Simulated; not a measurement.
# Pb2Ni7S2ZrZn, PBE: a self-consistent calculation at fixed positions

Program: an electronic-structure code (development build), plane waves with its own PAW datasets. The cell is a stack of two films. It was generated, and needn't be a real material.

## Input

Lengths are in Å, energies in eV and positions fractional. Keys for the starting density, mixing and convergence are left out.

```yaml
crystal:
  lattice:
    - [5.194755, 0.005867, 0.009173]
    - [-2.592294, 4.482535, -0.008201]
    - [0.015644, -0.007117, 8.839387]
  atoms:
    - { symbol: Pb, position: [0.964722, 0.236253, 0.358004] }
    - { symbol: Pb, position: [0.628402, 0.591213, 0.069252] }
    - { symbol: Ni, position: [0.434889, 0.746569, 0.361114] }
    - { symbol: Ni, position: [0.651314, 0.078212, 0.058985] }
    - { symbol: Ni, position: [0.475863, 0.244411, 0.338611] }
    - { symbol: S, position: [0.757789, 0.624451, 0.533228] }
    - { symbol: S, position: [0.181353, 0.845432, 0.203511] }
    - { symbol: Ni, position: [0.10899, 0.831174, 0.684827] }
    - { symbol: Ni, position: [0.585637, 0.27748, 0.69069] }
    - { symbol: Ni, position: [0.30605, 0.132555, 0.871187] }
    - { symbol: Ni, position: [0.129839, 0.35391, 0.666716] }
    - { symbol: Zr, position: [0.586948, 0.788849, 0.824943] }
    - { symbol: Zn, position: [0.950465, 0.496796, 0.904559] }
kpoints:
  mp_grid: { grid: [4, 4, 2], shift: [0.0, 0.0, 0.5] }
magnetization:
  spin_polarized: false
scf:
  occupations: { method: fermi_dirac }
  lower_state_search: "off"
hamiltonian:
  pseudopotentials: { kind: paw }
  xc: pbe
total_charge: 1
basis:
  ecutwfc: 420
```

## Result

- Free energy: -74008.5315 eV per cell, -5692.9640 eV per atom (its zero depends on the PAW datasets)
- Energy extrapolated to zero smearing: -74008.3716 eV per cell
- Valence electrons: 189
- k-points at the start of the run: 16
- Spin: not polarised

Electrons near each atom are the smooth valence density's integral over a sphere (radii in Å: Pb 1.40, Ni 1.38, S 1.32, Zr 1.40, Zn 1.40). The spheres may overlap, only waves up to 11 Å⁻¹ are summed, and the values aren't ionic charges.

| Atom | Electrons |
|---|---|
| Pb 1 | 12.13 |
| Pb 2 | 12.39 |
| Ni 3 | 17.69 |
| Ni 4 | 17.74 |
| Ni 5 | 17.71 |
| S 6 | 5.57 |
| S 7 | 5.42 |
| Ni 8 | 18.05 |
| Ni 9 | 18.22 |
| Ni 10 | 18.01 |
| Ni 11 | 17.47 |
| Zr 12 | 10.16 |
| Zn 13 | 11.52 |

Long-wave Fourier components of the smooth valence density, as its integral over the cell times exp(-iG·r), in electrons:

| h k l | d, Å | Re | Im |
|---|---|---|---|
| 0 0 1 | 8.839 | 0.14 | 22.0 |
| 1 0 0 | 4.500 | -28.0 | -6.50 |
| 1 -1 0 | 4.491 | -14.7 | -16.3 |
| 0 1 0 | 4.486 | 3.82 | -23.7 |
| 0 0 2 | 4.420 | -25.5 | 13.3 |
| 1 0 1 | 4.014 | 7.54 | 41.9 |
| 1 -1 1 | 4.010 | 19.4 | -1.57 |
| 1 0 -1 | 4.006 | -21.8 | -5.90 |
| 0 1 -1 | 4.003 | 3.26 | 7.07 |
| 1 -1 -1 | 3.998 | -26.7 | -9.29 |
| 0 1 1 | 3.997 | 17.6 | -2.66 |
| 1 0 2 | 3.157 | 14.3 | 5.88 |
| 1 -1 2 | 3.156 | -5.57 | 15.2 |
| 0 1 -2 | 3.151 | -4.52 | 3.42 |

This state isn't known to be the ground state.
